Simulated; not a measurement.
# ZrRh, r2SCAN: a self-consistent calculation at fixed positions

Program: an electronic-structure code (development build), plane waves with its own PAW datasets. The cell is strained, with displaced atoms. It was generated, and needn't be a real material.

## Input

Lengths are in Å, energies in eV and positions fractional. Keys for the starting density, mixing and convergence are left out.

```yaml
crystal:
  lattice:
    - [3.401302, 0.004646, -0.031655]
    - [0.004646, 3.414497, 0.012177]
    - [-0.031655, 0.012177, 3.315569]
  atoms:
    - { symbol: Zr, position: [0.49766, 0.489892, 0.486449] }
    - { symbol: Rh, position: [0.013058, 0.983409, 0.989735] }
kpoints:
  mp_grid: { grid: [5, 5, 5], shift: [0.0, 0.5, 0.5] }
magnetization:
  spin_polarized: false
scf:
  occupations: { method: fermi_dirac }
  lower_state_search: "off"
hamiltonian:
  pseudopotentials: { kind: paw }
  xc: r2scan
basis:
  ecutwfc: 500
```

## Result

- Free energy: -10611.7750 eV per cell, -5305.8875 eV per atom (its zero depends on the PAW datasets)
- Energy extrapolated to zero smearing: -10611.7386 eV per cell
- Valence electrons: 29
- k-points at the start of the run: 63
- Spin: not polarised

Electrons near each atom are the smooth valence density's integral over a sphere (radii in Å: Zr 1.40, Rh 1.40). The spheres may overlap, only waves up to 11 Å⁻¹ are summed, and the values aren't ionic charges.

| Atom | Electrons |
|---|---|
| Zr 1 | 9.89 |
| Rh 2 | 16.25 |

Long-wave Fourier components of the smooth valence density, as the integral over the cell of the density times exp(-iG·r), in electrons:

| h k l | d, Å | Re | Im |
|---|---|---|---|
| 0 1 0 | 3.414 | 5.08 | 0.81 |
| 1 0 0 | 3.401 | 5.11 | -1.08 |
| 0 0 1 | 3.315 | 5.10 | 0.19 |
| 1 1 0 | 2.413 | 12.9 | 0.53 |
| 1 -1 0 | 2.406 | 12.7 | -1.80 |
| 1 0 -1 | 2.397 | 12.7 | -1.55 |
| 0 1 1 | 2.387 | 12.5 | 2.05 |
| 0 1 -1 | 2.370 | 12.6 | 0.24 |
| 1 0 1 | 2.352 | 12.5 | 0.27 |
| 1 -1 -1 | 1.965 | 3.16 | -1.18 |
| 1 1 -1 | 1.959 | 3.31 | -0.25 |
| 1 1 1 | 1.943 | 3.30 | 0.06 |
| 1 -1 1 | 1.930 | 3.21 | -0.86 |
| 0 2 0 | 1.707 | 7.04 | 1.31 |

This state isn't known to be the ground state.
